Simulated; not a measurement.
# Sr4Li4Sb4, PBE: a self-consistent calculation at fixed positions

Program: an electronic-structure code (development build), plane waves with its own PAW datasets. The cell is a crystal's, with a point defect. It was generated, and needn't be a real material.

## Input

Lengths are in Å, energies in eV and positions fractional. Keys for the starting density, mixing and convergence are left out.

```yaml
crystal:
  lattice:
    - [8.163687, 0.01145, -0.030399]
    - [0.006856, 4.882569, -0.007575]
    - [-0.031953, -0.013297, 8.494109]
  atoms:
    - { symbol: Sr, position: [0.03087, 0.263829, 0.304729] }
    - { symbol: Sr, position: [0.506951, 0.769814, 0.768962] }
    - { symbol: Sr, position: [0.515505, 0.23478, 0.221134] }
    - { symbol: Sr, position: [0.97546, 0.754569, 0.72125] }
    - { symbol: Li, position: [0.350206, 0.751054, 0.451009] }
    - { symbol: Li, position: [0.140244, 0.214306, 0.939526] }
    - { symbol: Li, position: [0.843113, 0.766475, 0.084584] }
    - { symbol: Sb, position: [0.649093, 0.274209, 0.613004] }
    - { symbol: Sb, position: [0.263218, 0.249277, 0.585176] }
    - { symbol: Li, position: [0.249089, 0.740182, 0.069027] }
    - { symbol: Sb, position: [0.758264, 0.273707, 0.919367] }
    - { symbol: Sb, position: [0.709832, 0.760069, 0.411294] }
kpoints:
  mp_grid: { grid: [3, 4, 2], shift: [0.0, 0.5, 0.5] }
magnetization:
  spin_polarized: false
scf:
  occupations: { method: cold, width: 0.0112 }
  lower_state_search: "off"
hamiltonian:
  pseudopotentials: { kind: paw }
  xc: pbe
basis:
  ecutwfc: 420
```

## Result

- Free energy: -40938.0494 eV per cell, -3411.5041 eV per atom (its zero depends on the PAW datasets)
- Energy extrapolated to zero smearing: -40938.0495 eV per cell
- Valence electrons: 112
- k-points at the start of the run: 12
- Spin: not polarised

Electrons near each atom are the smooth valence density's integral over a sphere (radii in Å: Sr 1.40, Li 1.40, Sb 1.40). The spheres may overlap, only waves up to 11 Å⁻¹ are summed, and the values aren't ionic charges.

| Atom | Electrons |
|---|---|
| Sr 1 | 8.03 |
| Sr 2 | 8.14 |
| Sr 3 | 8.05 |
| Sr 4 | 8.03 |
| Li 5 | 2.69 |
| Li 6 | 2.54 |
| Li 7 | 2.59 |
| Sb 8 | 13.25 |
| Sb 9 | 13.20 |
| Li 10 | 2.54 |
| Sb 11 | 13.22 |
| Sb 12 | 13.17 |

Long-wave Fourier components of the smooth valence density, as the integral over the cell of the density times exp(-iG·r), in electrons:

| h k l | d, Å | Re | Im |
|---|---|---|---|
| 0 0 1 | 8.494 | -19.3 | 13.6 |
| 1 0 0 | 8.164 | -10.6 | 20.6 |
| 1 0 -1 | 5.908 | 9.75 | 6.85 |
| 1 0 1 | 5.864 | 5.92 | 1.15 |
| 0 1 0 | 4.883 | -1.02 | -19.2 |
| 0 0 2 | 4.247 | 0.92 | -1.19 |
| 0 1 -1 | 4.239 | -3.01 | 0.47 |
| 0 1 1 | 4.227 | 3.09 | -2.08 |
| 1 1 0 | 4.195 | -4.07 | 0.46 |
| 1 -1 0 | 4.185 | 2.90 | -4.95 |
| 2 0 0 | 4.082 | -15.1 | -13.2 |
| 1 0 -2 | 3.779 | 15.7 | -3.99 |
| 1 1 -1 | 3.771 | 20.3 | -12.2 |
| 1 0 2 | 3.756 | -16.0 | 8.85 |

This state isn't known to be the ground state.
